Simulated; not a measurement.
# Ir3GaB2Zn, PBE: a self-consistent calculation at fixed positions

Program: an electronic-structure code (development build), plane waves with its own PAW datasets. The cell is a stack of two films. It was generated, and needn't be a real material.

## Input

Lengths are in Å, energies in eV and positions fractional. Keys for the starting density, mixing and convergence are left out.

```yaml
crystal:
  lattice:
    - [3.068662, 0.002521, 0.001152]
    - [-0.002521, -3.072898, -0.019564]
    - [0.003949, 0.067047, 10.51075]
  atoms:
    - { symbol: Ir, position: [0.945225, 0.562295, 0.069714] }
    - { symbol: Ga, position: [0.485989, 0.069046, 0.228539] }
    - { symbol: Ir, position: [0.586897, 0.208644, 0.427339] }
    - { symbol: Ir, position: [0.066757, 0.744186, 0.728926] }
    - { symbol: B, position: [0.062997, 0.227436, 0.569694] }
    - { symbol: B, position: [0.565308, 0.730081, 0.575632] }
    - { symbol: Zn, position: [0.579783, 0.224365, 0.883516] }
kpoints:
  mp_grid: { grid: [6, 6, 2], shift: [0.0, 0.0, 0.0] }
magnetization:
  spin_polarized: false
scf:
  occupations: { method: fermi_dirac }
  lower_state_search: "off"
hamiltonian:
  pseudopotentials: { kind: paw }
  xc: pbe
basis:
  ecutwfc: 420
```

## Result

- Free energy: -43219.2055 eV per cell, -6174.1722 eV per atom (its zero depends on the PAW datasets)
- Energy extrapolated to zero smearing: -43219.1532 eV per cell
- Valence electrons: 82
- k-points at the start of the run: 40
- Spin: not polarised

Electrons near each atom are the smooth valence density's integral over a sphere (radii in Å: Ir 1.40, Ga 1.40, B 1.15, Zn 1.40). The spheres may overlap, only waves up to 11 Å⁻¹ are summed, and the values aren't ionic charges.

| Atom | Electrons |
|---|---|
| Ir 1 | 15.77 |
| Ga 2 | 12.51 |
| Ir 3 | 16.37 |
| Ir 4 | 16.05 |
| B 5 | 3.03 |
| B 6 | 3.01 |
| Zn 7 | 11.41 |

Long-wave Fourier components of the smooth valence density, as its integral over the cell times exp(-iG·r), in electrons:

| h k l | d, Å | Re | Im |
|---|---|---|---|
| 0 0 1 | 10.510 | 3.27 | -0.17 |
| 0 0 2 | 5.255 | -2.88 | 0.39 |
| 0 0 3 | 3.503 | -4.75 | -13.0 |
| 0 1 0 | 3.073 | 2.57 | -8.12 |
| 1 0 0 | 3.069 | -6.49 | 7.94 |
| 0 1 -1 | 2.959 | 2.12 | 8.73 |
| 1 0 1 | 2.946 | 12.0 | 14.4 |
| 1 0 -1 | 2.945 | 3.88 | -10.6 |
| 0 1 1 | 2.939 | -18.7 | -0.90 |
| 0 1 -2 | 2.667 | -29.1 | -16.2 |
| 1 0 2 | 2.651 | -5.57 | -9.62 |
| 1 0 -2 | 2.649 | 6.61 | 27.8 |
| 0 1 2 | 2.638 | 7.47 | -1.54 |
| 0 0 4 | 2.627 | 2.80 | 8.24 |

This state isn't known to be the ground state.
